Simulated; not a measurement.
# TaGa3, PBE: a self-consistent calculation at fixed positions

Program: an electronic-structure code (development build), plane waves with its own PAW datasets. The cell matches entry 1561490 of the Crystallography Open Database, at 1.000 times its volume per atom.

## Input

Lengths are in Å, energies in eV and positions fractional. Keys for the starting density, mixing and convergence are left out.

```yaml
crystal:
  lattice:
    - [0.0, 3.770038, 0.0]
    - [3.770038, 0.0, 0.0]
    - [1.885019, 1.885019, -4.364172]
  atoms:
    - { symbol: Ta, position: [0.0, 0.0, 0.0] }
    - { symbol: Ga, position: [0.5, 0.5, 0.0] }
    - { symbol: Ga, position: [0.25, 0.75, 0.5] }
    - { symbol: Ga, position: [0.75, 0.25, 0.5] }
kpoints:
  mp_grid: { grid: [5, 5, 4], shift: [0.0, 0.0, 0.0] }
magnetization:
  spin_polarized: false
scf:
  occupations: { method: fermi_dirac }
  lower_state_search: "off"
hamiltonian:
  pseudopotentials: { kind: paw }
  xc: pbe
basis:
  ecutwfc: 420
```

## Result

- Free energy: -21281.9367 eV per cell, -5320.4842 eV per atom (its zero depends on the PAW datasets)
- Energy extrapolated to zero smearing: -21281.9186 eV per cell
- Valence electrons: 52
- k-points at the start of the run: 33
- Spin: not polarised

Electrons near each atom are the smooth valence density's integral over a sphere (radii in Å: Ta 1.40, Ga 1.40). The spheres may overlap, only waves up to 11 Å⁻¹ are summed, and the values aren't ionic charges.

| Atom | Electrons |
|---|---|
| Ta 1 | 11.28 |
| Ga 2 | 12.33 |
| Ga 3 | 12.27 |
| Ga 4 | 12.27 |

Long-wave Fourier components of the smooth valence density, as its integral over the cell times exp(-iG·r), in electrons:

| h k l | d, Å | Re | Im |
|---|---|---|---|
| 0 0 1 | 4.364 | -1.53 | 0.00 |
| 0 1 0 | 3.461 | -2.08 | 0.00 |
| 0 1 1 | 3.461 | -2.08 | 0.00 |
| 1 0 0 | 3.461 | -2.08 | 0.00 |
| 1 0 1 | 3.461 | -2.08 | 0.00 |
| 1 1 1 | 2.666 | -2.86 | 0.00 |
| 1 -1 0 | 2.666 | -2.86 | 0.00 |
| 0 1 2 | 2.303 | -3.32 | 0.00 |
| 0 1 -1 | 2.303 | -3.32 | 0.00 |
| 1 0 2 | 2.303 | -3.32 | 0.00 |
| 1 0 -1 | 2.303 | -3.32 | 0.00 |
| 1 1 0 | 2.275 | 27.2 | 0.00 |
| 1 1 2 | 2.275 | 27.2 | 0.00 |
| 1 -1 1 | 2.275 | 27.2 | 0.00 |

This state isn't known to be the ground state.
